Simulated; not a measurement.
# Mo2Al2B2, r2SCANh: a self-consistent calculation at fixed positions

Program: an electronic-structure code (development build), plane waves with its own PAW datasets. The cell is strained, with displaced atoms. It was generated, and needn't be a real material.

## Input

Lengths are in Å, energies in eV and positions fractional. Keys for the starting density, mixing and convergence are left out.

```yaml
crystal:
  lattice:
    - [3.220784, -0.065778, -0.005842]
    - [1.753591, -7.246796, 0.047857]
    - [0.005642, 0.022526, -3.101128]
  atoms:
    - { symbol: Mo, position: [0.112197, 0.795703, 0.775947], spin: 2.0 }
    - { symbol: Mo, position: [0.887962, 0.20036, 0.196375], spin: -2.0 }
    - { symbol: Al, position: [0.334102, 0.384279, 0.76552] }
    - { symbol: Al, position: [0.671095, 0.599883, 0.185654] }
    - { symbol: B, position: [0.490396, 0.061699, 0.711777] }
    - { symbol: B, position: [0.481126, 0.960463, 0.249522] }
kpoints:
  mp_grid: { grid: [4, 2, 4], shift: [0, 0, 0] }
magnetization:
  spin_polarized: true
scf:
  occupations: { method: fermi_dirac }
hamiltonian:
  pseudopotentials: { kind: paw }
  xc: r2scanh
basis:
  ecutwfc: 500
```

## Result

The hybrid ran on the mesh above. Its free energy and density were then corrected to a 6×3×6 mesh, by adding the change that an r2SCAN run showed between the two meshes.

- Free energy: -11328.8898 eV per cell, -1888.1483 eV per atom (its zero depends on the PAW datasets)
- Valence electrons: 40
- k-points at the start of the run: 20
- Spin: collinear
- Total spin moment of the cell: about 0.1 μB

Electrons near each atom are the smooth valence density's integral over a sphere (radii in Å: Mo 1.40, Al 1.40, B 1.15). The spheres may overlap, only waves up to 11 Å⁻¹ are summed, and the values aren't ionic charges. The spin moments are the program's own, from other spheres that don't overlap.

| Atom | Electrons | Spin moment, μB |
|---|---|---|
| Mo 1 | 12.78 | 0.11 |
| Mo 2 | 12.98 | 0.02 |
| Al 3 | 2.69 | 0.00 |
| Al 4 | 2.59 | 0.00 |
| B 5 | 3.24 | 0.00 |
| B 6 | 3.20 | -0.01 |

Long-wave Fourier components of the smooth valence density, as the integral over the cell of the density times exp(-iG·r), in electrons:

| h k l | d, Å | Re | Im |
|---|---|---|---|
| 0 1 0 | 7.209 | 8.70 | -0.43 |
| 0 2 0 | 3.604 | -11.9 | -0.75 |
| 1 1 0 | 3.169 | 10.9 | 0.08 |
| 1 0 0 | 3.115 | 8.70 | -0.25 |
| 0 0 1 | 3.101 | 4.00 | 0.34 |
| 0 1 -1 | 2.864 | 12.8 | -0.79 |
| 0 1 1 | 2.834 | -11.5 | -1.14 |
| 1 2 0 | 2.726 | -5.11 | 0.02 |
| 1 -1 0 | 2.626 | -6.90 | -0.28 |
| 0 3 0 | 2.403 | -7.83 | -0.56 |
| 0 2 -1 | 2.368 | 2.75 | 0.07 |
| 0 2 1 | 2.334 | -7.55 | -0.97 |
| 1 1 1 | 2.217 | -3.38 | -0.39 |
| 1 1 -1 | 2.215 | 8.11 | -0.60 |

This state isn't known to be the ground state. The atoms' spin moments are those before the correction to the finer mesh.
